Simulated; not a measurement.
# I6H2Ce2, r2SCAN: a self-consistent calculation at fixed positions

Program: an electronic-structure code (development build), plane waves with its own PAW datasets. The cell is a known structure type with other elements put in, at an estimated volume. It was generated, and needn't be a real material.

## Input

Lengths are in Å, energies in eV and positions fractional. Keys for the starting density, mixing and convergence are left out.

```yaml
crystal:
  lattice:
    - [5.19666271, 0.0, 0.0]
    - [0.0, 5.19666271, 0.0]
    - [0.0, 0.0, 10.39332542]
  atoms:
    - { symbol: I, position: [0.5, 0.5, 0.0] }
    - { symbol: I, position: [0.5, 0.5, 0.5] }
    - { symbol: I, position: [0.0, 0.5, 0.25] }
    - { symbol: I, position: [0.0, 0.5, 0.75] }
    - { symbol: I, position: [0.5, 0.0, 0.25] }
    - { symbol: I, position: [0.5, 0.0, 0.75] }
    - { symbol: H, position: [0.5, 0.5, 0.25] }
    - { symbol: H, position: [0.5, 0.5, 0.75] }
    - { symbol: Ce, position: [0.0, 0.0, 0.0] }
    - { symbol: Ce, position: [0.0, 0.0, 0.5] }
kpoints:
  mp_grid: { grid: [4, 4, 2], shift: [0.0, 0.0, 0.5] }
magnetization:
  spin_polarized: true
scf:
  occupations: { method: gaussian, width: 0.0618 }
hamiltonian:
  pseudopotentials: { kind: paw }
  xc: r2scan
basis:
  ecutwfc: 500
```

## Result

- Free energy: -58383.3344 eV per cell, -5838.3334 eV per atom (its zero depends on the PAW datasets)
- Energy extrapolated to zero smearing: -58383.3179 eV per cell
- Valence electrons: 128
- k-points at the start of the run: 16 (the crystal's symmetry wasn't imposed)
- Spin: collinear
- Total spin moment of the cell: about 2.9 μB

Electrons near each atom are the smooth valence density's integral over a sphere (radii in Å: I 1.40, H 0.66, Ce 1.40). The spheres may overlap, only waves up to 11 Å⁻¹ are summed, and the values aren't ionic charges. The spin moments are the program's own, from other spheres that don't overlap.

| Atom | Electrons | Spin moment, μB |
|---|---|---|
| I 1 | 15.14 | -0.01 |
| I 2 | 15.14 | -0.01 |
| I 3 | 15.16 | -0.01 |
| I 4 | 15.16 | -0.01 |
| I 5 | 15.16 | -0.01 |
| I 6 | 15.16 | -0.01 |
| H 7 | 0.45 | 0.01 |
| H 8 | 0.45 | 0.01 |
| Ce 9 | 9.18 | 1.43 |
| Ce 10 | 9.18 | 1.43 |

Long-wave Fourier components of the smooth valence density, as its integral over the cell times exp(-iG·r), in electrons:

| h k l | d, Å | Re | Im |
|---|---|---|---|
| 0 0 2 | 5.197 | -13.6 | 0.00 |
| 0 1 0 | 5.197 | -13.6 | 0.00 |
| 1 0 0 | 5.197 | -13.6 | 0.00 |
| 0 1 2 | 3.675 | -10.1 | 0.00 |
| 0 1 -2 | 3.675 | -10.1 | 0.00 |
| 1 0 2 | 3.675 | -10.1 | 0.00 |
| 1 0 -2 | 3.675 | -10.1 | 0.00 |
| 1 1 0 | 3.675 | -10.2 | 0.00 |
| 1 -1 0 | 3.675 | -10.2 | 0.00 |
| 1 1 2 | 3.000 | 68.9 | 0.00 |
| 1 1 -2 | 3.000 | 68.9 | 0.00 |
| 1 -1 2 | 3.000 | 68.9 | 0.00 |
| 1 -1 -2 | 3.000 | 68.9 | 0.00 |
| 0 0 4 | 2.598 | 61.2 | 0.00 |

A later search on this cell and these settings reached a state 5.7 meV per atom lower, so the state above isn't the ground state. An open f shell has many self-consistent states, and a run often ends in a higher one.
